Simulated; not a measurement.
# C4O8Rb4, r2SCAN: a self-consistent calculation at fixed positions

Program: an electronic-structure code (development build), plane waves with its own PAW datasets. The cell is disordered. It was generated, and needn't be a real material.

## Input

Lengths are in Å, energies in eV and positions fractional. Keys for the starting density, mixing and convergence are left out.

```yaml
crystal:
  lattice:
    - [6.26684, 0.483849, 0.216544]
    - [-0.149823, 6.277162, 0.59324]
    - [-0.720919, 0.377831, 7.126628]
  atoms:
    - { symbol: C, position: [0.534062, 0.61403, 0.527849] }
    - { symbol: C, position: [0.376473, 0.338799, 0.19582] }
    - { symbol: C, position: [0.615279, 0.584059, 0.070892] }
    - { symbol: C, position: [0.673323, 0.325601, 0.584265] }
    - { symbol: O, position: [0.686175, 0.024275, 0.694109] }
    - { symbol: O, position: [0.849309, 0.257512, 0.398321] }
    - { symbol: O, position: [0.976341, 0.504718, 0.422347] }
    - { symbol: O, position: [0.087766, 0.283287, 0.182848] }
    - { symbol: O, position: [0.32009, 0.703551, 0.675849] }
    - { symbol: O, position: [0.053648, 0.984682, 0.866984] }
    - { symbol: O, position: [0.792865, 0.678847, 0.257085] }
    - { symbol: O, position: [0.529326, 0.81615, 0.852455] }
    - { symbol: Rb, position: [0.71666, 0.098699, 0.069541] }
    - { symbol: Rb, position: [0.241829, 0.772248, 0.209135] }
    - { symbol: Rb, position: [0.26514, 0.157895, 0.561433] }
    - { symbol: Rb, position: [0.916934, 0.593995, 0.787224] }
kpoints:
  mp_grid: { grid: [3, 3, 3], shift: [0.0, 0.0, 0.0] }
magnetization:
  spin_polarized: false
scf:
  occupations: { method: fermi_dirac, width: 0.0229 }
  lower_state_search: "off"
hamiltonian:
  pseudopotentials: { kind: paw }
  xc: r2scan
basis:
  ecutwfc: 500
```

## Result

- Free energy: -18626.8454 eV per cell, -1164.1778 eV per atom (its zero depends on the PAW datasets)
- Energy extrapolated to zero smearing: -18626.8325 eV per cell
- Valence electrons: 100
- k-points at the start of the run: 14
- Spin: not polarised

Electrons near each atom are the smooth valence density's integral over a sphere (radii in Å: C 1.06, O 0.95, Rb 1.40). The spheres may overlap, only waves up to 11 Å⁻¹ are summed, and the values aren't ionic charges.

| Atom | Electrons |
|---|---|
| C 1 | 3.08 |
| C 2 | 3.02 |
| C 3 | 3.04 |
| C 4 | 3.12 |
| O 5 | 5.29 |
| O 6 | 5.30 |
| O 7 | 5.29 |
| O 8 | 5.34 |
| O 9 | 5.32 |
| O 10 | 5.33 |
| O 11 | 5.33 |
| O 12 | 5.27 |
| Rb 13 | 7.52 |
| Rb 14 | 7.50 |
| Rb 15 | 7.53 |
| Rb 16 | 7.52 |

Long-wave Fourier components of the smooth valence density, as the integral over the cell of the density times exp(-iG·r), in electrons:

| h k l | d, Å | Re | Im |
|---|---|---|---|
| 0 0 1 | 7.076 | -3.32 | -0.31 |
| 1 0 0 | 6.263 | 4.96 | 6.91 |
| 0 1 0 | 6.223 | -1.55 | 3.28 |
| 0 1 1 | 5.072 | 0.50 | 18.1 |
| 1 0 -1 | 4.865 | 0.14 | 10.1 |
| 1 1 0 | 4.569 | -1.60 | -9.58 |
| 1 0 1 | 4.533 | -1.91 | -4.04 |
| 0 1 -1 | 4.356 | 17.9 | -2.54 |
| 1 -1 0 | 4.276 | -8.05 | 5.72 |
| 1 1 1 | 3.947 | 1.32 | 5.66 |
| 1 -1 -1 | 3.936 | 5.88 | 5.89 |
| 1 1 -1 | 3.737 | 5.06 | 2.86 |
| 0 0 2 | 3.538 | -11.0 | -6.43 |
| 1 -1 1 | 3.434 | 5.18 | 1.86 |

This state isn't known to be the ground state.
